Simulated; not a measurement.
# F12BeHgSrNi, PBE: a self-consistent calculation at fixed positions

Program: an electronic-structure code (development build), plane waves with its own PAW datasets. The cell is a stack of two films. It was generated, and needn't be a real material.

## Input

Lengths are in Å, energies in eV and positions fractional. Keys for the starting density, mixing and convergence are left out.

```yaml
crystal:
  lattice:
    - [4.814236, 0.021438, -0.026486]
    - [-1.598016, 4.656731, -0.011212]
    - [-0.049312, -0.038264, 8.88475]
  atoms:
    - { symbol: F, position: [0.791753, 0.573714, 0.129061] }
    - { symbol: F, position: [0.663057, 0.421732, 0.482152] }
    - { symbol: F, position: [0.22317, 0.477234, 0.320881] }
    - { symbol: F, position: [0.785574, 0.870399, 0.405007] }
    - { symbol: F, position: [0.911335, 0.0592, 0.047609] }
    - { symbol: F, position: [0.307, 0.955879, 0.215333] }
    - { symbol: Be, position: [0.089663, 0.852907, 0.002489] }
    - { symbol: Hg, position: [0.749165, 0.233091, 0.268097] }
    - { symbol: Sr, position: [0.575422, 0.069842, 0.667157] }
    - { symbol: Ni, position: [0.937474, 0.437109, 0.899208] }
    - { symbol: F, position: [0.991331, 0.885029, 0.541309] }
    - { symbol: F, position: [0.391228, 0.478612, 0.569027] }
    - { symbol: F, position: [0.221793, 0.705299, 0.855437] }
    - { symbol: F, position: [0.139762, 0.20839, 0.756951] }
    - { symbol: F, position: [0.684224, 0.178527, 0.928187] }
    - { symbol: F, position: [0.72747, 0.583522, 0.769291] }
kpoints:
  mp_grid: { grid: [4, 4, 2], shift: [0.5, 0.5, 0.0] }
magnetization:
  spin_polarized: true
scf:
  occupations: { method: fermi_dirac }
hamiltonian:
  pseudopotentials: { kind: paw }
  xc: pbe
basis:
  ecutwfc: 420
```

## Result

- Free energy: -32976.1640 eV per cell, -2061.0103 eV per atom (its zero depends on the PAW datasets)
- Energy extrapolated to zero smearing: -32976.0486 eV per cell
- Valence electrons: 134
- k-points at the start of the run: 16
- Spin: collinear
- Total spin moment of the cell: about 1.4 μB

Electrons near each atom are the smooth valence density's integral over a sphere (radii in Å: F 0.96, Be 1.31, Hg 1.40, Sr 1.40, Ni 1.38). The spheres may overlap, only waves up to 11 Å⁻¹ are summed, and the values aren't ionic charges. The spin moments are the program's own, from other spheres that don't overlap.

| Atom | Electrons | Spin moment, μB |
|---|---|---|
| F 1 | 6.68 | 0.05 |
| F 2 | 6.65 | 0.24 |
| F 3 | 6.54 | 0.22 |
| F 4 | 6.59 | -0.12 |
| F 5 | 6.78 | 0.02 |
| F 6 | 6.61 | 0.07 |
| Be 7 | 2.86 | 0.00 |
| Hg 8 | 18.52 | 0.08 |
| Sr 9 | 8.04 | 0.00 |
| Ni 10 | 20.65 | 0.38 |
| F 11 | 6.58 | -0.18 |
| F 12 | 6.55 | 0.38 |
| F 13 | 6.88 | 0.00 |
| F 14 | 6.66 | 0.06 |
| F 15 | 7.10 | 0.04 |
| F 16 | 6.69 | 0.03 |

Long-wave Fourier components of the smooth valence density, as its integral over the cell times exp(-iG·r), in electrons:

| h k l | d, Å | Re | Im |
|---|---|---|---|
| 0 0 1 | 8.884 | 4.97 | 1.32 |
| 0 1 0 | 4.664 | -11.7 | -20.4 |
| 1 0 0 | 4.560 | 16.2 | 30.3 |
| 0 0 2 | 4.442 | -10.4 | 17.2 |
| 0 1 -1 | 4.144 | 0.50 | 4.31 |
| 0 1 1 | 4.115 | -9.14 | -15.5 |
| 1 0 -1 | 4.079 | 9.15 | 0.81 |
| 1 0 1 | 4.035 | 28.1 | 8.83 |
| 1 -1 0 | 3.955 | -21.8 | -3.86 |
| 1 -1 -1 | 3.619 | -26.5 | -4.30 |
| 1 -1 1 | 3.607 | -23.8 | 4.76 |
| 0 1 -2 | 3.230 | -7.76 | 26.3 |
| 1 0 -2 | 3.203 | 11.8 | -7.67 |
| 0 1 2 | 3.203 | 3.21 | -6.70 |

This state isn't known to be the ground state.
